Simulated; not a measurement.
# Co2TaGa, HSE06: a self-consistent calculation at fixed positions

Program: an electronic-structure code (development build), plane waves with its own PAW datasets. The cell matches entry 1524886 of the Crystallography Open Database, at 0.977 times its volume per atom.

## Input

Lengths are in Å, energies in eV and positions fractional. Keys for the starting density, mixing and convergence are left out.

```yaml
crystal:
  lattice:
    - [0.0, 2.938865, 2.938865]
    - [2.938865, 0.0, 2.938865]
    - [2.938865, 2.938865, 0.0]
  atoms:
    - { symbol: Co, position: [0.25, 0.25, 0.25], spin: 3.0 }
    - { symbol: Co, position: [0.75, 0.75, 0.75], spin: -3.0 }
    - { symbol: Ta, position: [0.5, 0.5, 0.5] }
    - { symbol: Ga, position: [0.0, 0.0, 0.0] }
kpoints:
  mp_grid: { grid: [5, 5, 5], shift: [0, 0, 0] }
magnetization:
  spin_polarized: true
scf:
  occupations: { method: fermi_dirac }
hamiltonian:
  pseudopotentials: { kind: paw }
  xc: hse06
basis:
  ecutwfc: 420
```

## Result

- Free energy: -23966.1116 eV per cell, -5991.5279 eV per atom (its zero depends on the PAW datasets)
- Energy extrapolated to zero smearing: -23966.1063 eV per cell
- Valence electrons: 60
- k-points at the start of the run: 10
- Spin: collinear
- Total spin moment of the cell: about -2.0 μB

Electrons near each atom are the smooth valence density's integral over a sphere (radii in Å: Co 1.39, Ta 1.40, Ga 1.40). The spheres may overlap, only waves up to 11 Å⁻¹ are summed, and the values aren't ionic charges. The spin moments are the program's own, from other spheres that don't overlap.

| Atom | Electrons | Spin moment, μB |
|---|---|---|
| Co 1 | 17.28 | -1.34 |
| Co 2 | 17.28 | -1.34 |
| Ta 3 | 11.58 | 0.23 |
| Ga 4 | 12.67 | 0.02 |

Long-wave Fourier components of the smooth valence density, as the integral over the cell of the density times exp(-iG·r), in electrons:

| h k l | d, Å | Re | Im |
|---|---|---|---|
| 0 0 1 | 3.393 | 2.26 | 0.00 |
| 0 1 0 | 3.393 | 2.26 | 0.00 |
| 1 0 0 | 3.393 | 2.26 | 0.00 |
| 1 1 1 | 3.393 | 2.26 | 0.00 |
| 0 1 1 | 2.939 | -9.70 | 0.00 |
| 1 0 1 | 2.939 | -9.70 | 0.00 |
| 1 1 0 | 2.939 | -9.70 | 0.00 |
| 1 2 1 | 2.078 | 30.5 | 0.00 |
| 2 1 1 | 2.078 | 30.5 | 0.00 |
| 0 1 -1 | 2.078 | 30.5 | 0.00 |
| 1 0 -1 | 2.078 | 30.5 | 0.00 |
| 1 1 2 | 2.078 | 30.5 | 0.00 |
| 1 -1 0 | 2.078 | 30.5 | 0.00 |
| 0 1 2 | 1.772 | 3.71 | 0.00 |

This state isn't known to be the ground state.
